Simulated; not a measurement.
# Sb2Ba2Cl, PBE: a self-consistent calculation at fixed positions

Program: an electronic-structure code (development build), plane waves with its own PAW datasets. The cell is a crystal's, with a point defect. It was generated, and needn't be a real material.

## Input

Lengths are in Å, energies in eV and positions fractional. Keys for the starting density, mixing and convergence are left out.

```yaml
crystal:
  lattice:
    - [5.618872, 0.01767, 0.036263]
    - [2.788663, -6.710208, -0.02273]
    - [-0.031755, -0.030438, -4.892093]
  atoms:
    - { symbol: Sb, position: [0.407533, 0.147113, 0.753562] }
    - { symbol: Sb, position: [0.60567, 0.844152, 0.300332] }
    - { symbol: Ba, position: [0.129119, 0.751585, 0.740519] }
    - { symbol: Ba, position: [0.861746, 0.263609, 0.274555] }
    - { symbol: Cl, position: [0.707575, 0.589029, 0.637247] }
kpoints:
  mp_grid: { grid: [4, 3, 4], shift: [0.0, 0.5, 0.0] }
magnetization:
  spin_polarized: false
scf:
  occupations: { method: cold, width: 0.1845 }
  lower_state_search: "off"
hamiltonian:
  pseudopotentials: { kind: paw }
  xc: pbe
basis:
  ecutwfc: 420
```

## Result

- Free energy: -25951.9753 eV per cell, -5190.3951 eV per atom (its zero depends on the PAW datasets)
- Energy extrapolated to zero smearing: -25951.9698 eV per cell
- Valence electrons: 57
- k-points at the start of the run: 26
- Spin: not polarised

Electrons near each atom are the smooth valence density's integral over a sphere (radii in Å: Sb 1.40, Ba 1.40, Cl 1.28). The spheres may overlap, only waves up to 11 Å⁻¹ are summed, and the values aren't ionic charges.

| Atom | Electrons |
|---|---|
| Sb 1 | 13.06 |
| Sb 2 | 13.13 |
| Ba 3 | 7.35 |
| Ba 4 | 7.35 |
| Cl 5 | 6.38 |

Long-wave Fourier components of the smooth valence density, as its integral over the cell times exp(-iG·r), in electrons:

| h k l | d, Å | Re | Im |
|---|---|---|---|
| 0 1 0 | 6.719 | 9.72 | 3.58 |
| 1 0 0 | 5.195 | -12.7 | 6.37 |
| 1 1 0 | 5.172 | -15.5 | -5.11 |
| 0 0 1 | 4.891 | -8.27 | 4.82 |
| 0 1 1 | 3.978 | 6.21 | -5.82 |
| 0 1 -1 | 3.932 | -4.38 | -2.28 |
| 1 0 -1 | 3.591 | -12.7 | -3.55 |
| 1 1 -1 | 3.567 | 12.3 | 5.17 |
| 1 1 1 | 3.541 | -6.53 | 2.80 |
| 1 0 1 | 3.532 | 17.1 | -6.55 |
| 1 -1 0 | 3.513 | -3.53 | -3.47 |
| 1 2 0 | 3.492 | -8.73 | 3.19 |
| 0 2 0 | 3.359 | -12.8 | -3.18 |
| 1 -1 -1 | 2.877 | -23.6 | -2.44 |

This state isn't known to be the ground state.
